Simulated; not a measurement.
# Ga8Na2, PBEsol: a self-consistent calculation at fixed positions

Program: an electronic-structure code (development build), plane waves with its own PAW datasets. The cell is strained, with displaced atoms. It was generated, and needn't be a real material.

## Input

Lengths are in Å, energies in eV and positions fractional. Keys for the starting density, mixing and convergence are left out.

```yaml
crystal:
  lattice:
    - [-2.088057, 1.935272, 5.413578]
    - [4.198971, 0.049903, -0.010207]
    - [0.099806, 8.35661, -0.194626]
  atoms:
    - { symbol: Ga, position: [0.751034, 0.406184, 0.317365] }
    - { symbol: Ga, position: [0.769286, 0.392094, 0.806043] }
    - { symbol: Ga, position: [0.264046, 0.648434, 0.183075] }
    - { symbol: Ga, position: [0.247551, 0.647175, 0.688265] }
    - { symbol: Na, position: [0.01505, 0.021035, 0.987522] }
    - { symbol: Na, position: [0.998545, 0.002007, 0.490642] }
    - { symbol: Ga, position: [0.489508, 0.227077, 0.620616] }
    - { symbol: Ga, position: [0.525381, 0.296099, 0.099436] }
    - { symbol: Ga, position: [0.475997, 0.705812, 0.877182] }
    - { symbol: Ga, position: [0.517323, 0.752871, 0.375242] }
kpoints:
  mp_grid: { grid: [4, 5, 3], shift: [0.5, 0.5, 0.0] }
magnetization:
  spin_polarized: false
scf:
  occupations: { method: fermi_dirac }
  lower_state_search: "off"
hamiltonian:
  pseudopotentials: { kind: paw }
  xc: pbesol
basis:
  ecutwfc: 420
```

## Result

- Free energy: -32897.7373 eV per cell, -3289.7737 eV per atom (its zero depends on the PAW datasets)
- Energy extrapolated to zero smearing: -32897.6834 eV per cell
- Valence electrons: 122
- k-points at the start of the run: 30
- Spin: not polarised

Electrons near each atom are the smooth valence density's integral over a sphere (radii in Å: Ga 1.40, Na 1.40). The spheres may overlap, only waves up to 11 Å⁻¹ are summed, and the values aren't ionic charges.

| Atom | Electrons |
|---|---|
| Ga 1 | 12.22 |
| Ga 2 | 12.19 |
| Ga 3 | 12.18 |
| Ga 4 | 12.31 |
| Na 5 | 8.26 |
| Na 6 | 8.25 |
| Ga 7 | 12.22 |
| Ga 8 | 12.24 |
| Ga 9 | 12.22 |
| Ga 10 | 12.22 |

Long-wave Fourier components of the smooth valence density, as its integral over the cell times exp(-iG·r), in electrons:

| h k l | d, Å | Re | Im |
|---|---|---|---|
| 0 0 1 | 7.921 | 0.69 | 1.79 |
| 1 0 0 | 5.453 | -28.8 | -0.13 |
| 1 0 1 | 5.360 | 2.66 | -0.65 |
| 0 0 2 | 3.961 | -10.5 | 2.04 |
| 1 0 -1 | 3.943 | -4.24 | -3.08 |
| 1 -1 0 | 3.923 | -12.0 | -2.37 |
| 0 1 0 | 3.912 | -18.6 | 3.42 |
| 1 0 2 | 3.839 | -17.9 | 2.30 |
| 0 1 1 | 3.715 | -2.60 | -0.37 |
| 1 -1 1 | 3.652 | 2.45 | -2.35 |
| 1 -1 -1 | 3.393 | 0.92 | 3.91 |
| 0 1 -1 | 3.332 | -7.04 | -2.06 |
| 0 1 2 | 2.996 | 13.2 | -8.05 |
| 1 -1 2 | 2.925 | 13.6 | 4.77 |

This state isn't known to be the ground state.
